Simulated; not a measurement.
# K2Sn2Sb2, r2SCAN: a self-consistent calculation at fixed positions

Program: an electronic-structure code (development build), plane waves with its own PAW datasets. The cell is strained, with displaced atoms. It was generated, and needn't be a real material.

## Input

Lengths are in Å, energies in eV and positions fractional. Keys for the starting density, mixing and convergence are left out.

```yaml
crystal:
  lattice:
    - [2.114847, 3.694074, 0.016152]
    - [-2.181312, 3.732448, -0.002023]
    - [0.054907, 0.024643, 12.922053]
  atoms:
    - { symbol: K, position: [0.312309, 0.365621, 0.68718] }
    - { symbol: K, position: [0.755944, 0.665605, 0.196991] }
    - { symbol: Sn, position: [0.988915, 0.070065, 0.004603] }
    - { symbol: Sn, position: [0.068751, 0.006941, 0.495812] }
    - { symbol: Sb, position: [0.280149, 0.384854, 0.410089] }
    - { symbol: Sb, position: [0.679361, 0.667985, 0.89623] }
kpoints:
  mp_grid: { grid: [5, 5, 2], shift: [0.0, 0.0, 0.0] }
magnetization:
  spin_polarized: false
scf:
  occupations: { method: gaussian, width: 0.0899 }
  lower_state_search: "off"
hamiltonian:
  pseudopotentials: { kind: paw }
  xc: r2scan
basis:
  ecutwfc: 500
```

## Result

- Free energy: -28161.3447 eV per cell, -4693.5575 eV per atom (its zero depends on the PAW datasets)
- Energy extrapolated to zero smearing: -28161.3426 eV per cell
- Valence electrons: 76
- k-points at the start of the run: 26
- Spin: not polarised

Electrons near each atom are the smooth valence density's integral over a sphere (radii in Å: K 1.40, Sn 1.40, Sb 1.40). The spheres may overlap, only waves up to 11 Å⁻¹ are summed, and the values aren't ionic charges.

| Atom | Electrons |
|---|---|
| K 1 | 7.85 |
| K 2 | 7.84 |
| Sn 3 | 12.30 |
| Sn 4 | 12.46 |
| Sb 5 | 13.37 |
| Sb 6 | 13.20 |

Long-wave Fourier components of the smooth valence density, as the integral over the cell of the density times exp(-iG·r), in electrons:

| h k l | d, Å | Re | Im |
|---|---|---|---|
| 0 0 1 | 12.922 | -1.21 | 0.11 |
| 0 0 2 | 6.461 | 22.1 | 14.4 |
| 0 0 3 | 4.307 | -2.27 | -1.37 |
| 0 1 0 | 3.747 | -1.55 | -1.70 |
| 1 1 0 | 3.713 | -1.54 | -4.83 |
| 1 0 0 | 3.690 | 9.86 | -3.71 |
| 0 1 -1 | 3.604 | 2.62 | 12.8 |
| 0 1 1 | 3.594 | 1.64 | 12.4 |
| 1 1 1 | 3.572 | 1.62 | -14.8 |
| 1 1 -1 | 3.565 | -2.79 | -17.3 |
| 1 0 1 | 3.557 | -0.72 | 19.9 |
| 1 0 -1 | 3.539 | 0.53 | 28.4 |
| 0 1 -2 | 3.249 | 19.5 | 1.51 |
| 0 1 2 | 3.234 | 14.5 | -12.3 |

This state isn't known to be the ground state.
